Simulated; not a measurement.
# Rb4Br4, revPBE with spin-orbit coupling: a self-consistent calculation at fixed positions

Program: an electronic-structure code (development build), plane waves with its own PAW datasets. The cell is strained, with displaced atoms. It was generated, and needn't be a real material.

## Input

Lengths are in Å, energies in eV and positions fractional. Keys for the starting density, mixing and convergence are left out.

```yaml
crystal:
  lattice:
    - [-3.473321, 3.481586, 7.044807]
    - [3.523054, -3.548369, 7.103064]
    - [3.531421, 3.548212, -0.004262]
  atoms:
    - { symbol: Rb, position: [0.00364, 0.021888, 0.064862] }
    - { symbol: Rb, position: [0.020925, 0.497846, 0.496164] }
    - { symbol: Rb, position: [0.504431, 0.023839, 0.522085] }
    - { symbol: Rb, position: [0.484024, 0.542703, 0.001534] }
    - { symbol: Br, position: [0.276094, 0.242757, 0.032011] }
    - { symbol: Br, position: [0.237224, 0.750273, 0.521206] }
    - { symbol: Br, position: [0.754284, 0.278487, 0.526068] }
    - { symbol: Br, position: [0.765145, 0.729888, 0.996265] }
kpoints:
  mp_grid: { grid: [3, 3, 4], shift: [0.0, 0.0, 0.0] }
magnetization:
  noncollinear: true
  spin_orbit: true
scf:
  occupations: { method: fermi_dirac, width: 0.0177 }
hamiltonian:
  pseudopotentials: { kind: paw_fr }
  xc: revpbe
basis:
  ecutwfc: 420
```

## Result

- Free energy: -24256.9624 eV per cell, -3032.1203 eV per atom (its zero depends on the PAW datasets)
- Energy extrapolated to zero smearing: -24256.9624 eV per cell
- Valence electrons: 64
- k-points at the start of the run: 19
- Spin: spinor wavefunctions, with every site's spin moment under 0.01 μB

Electrons near each atom are the smooth valence density's integral over a sphere (radii in Å: Rb 1.40, Br 1.40). The spheres may overlap, only waves up to 11 Å⁻¹ are summed, and the values aren't ionic charges.

| Atom | Electrons |
|---|---|
| Rb 1 | 7.45 |
| Rb 2 | 7.46 |
| Rb 3 | 7.45 |
| Rb 4 | 7.46 |
| Br 5 | 6.12 |
| Br 6 | 6.12 |
| Br 7 | 6.10 |
| Br 8 | 6.10 |

Long-wave Fourier components of the smooth valence density, as its integral over the cell times exp(-iG·r), in electrons:

| h k l | d, Å | Re | Im |
|---|---|---|---|
| 0 1 0 | 8.166 | -1.57 | -0.20 |
| 1 0 0 | 8.077 | 0.23 | -1.63 |
| 1 1 0 | 7.074 | -0.14 | -0.49 |
| 0 0 1 | 5.006 | -0.46 | -1.25 |
| 1 -1 0 | 4.959 | -0.53 | -0.31 |
| 1 2 0 | 4.278 | -0.49 | 2.41 |
| 0 1 -1 | 4.277 | 1.35 | 3.22 |
| 1 0 1 | 4.261 | -2.57 | -2.93 |
| 0 1 1 | 4.259 | -0.87 | 0.24 |
| 1 0 -1 | 4.249 | 0.01 | 3.01 |
| 2 1 0 | 4.240 | 2.81 | -0.67 |
| 1 1 -1 | 4.089 | 4.49 | -1.71 |
| 1 1 1 | 4.083 | 3.93 | -3.32 |
| 0 2 0 | 4.083 | 3.85 | -5.93 |

This state isn't known to be the ground state.
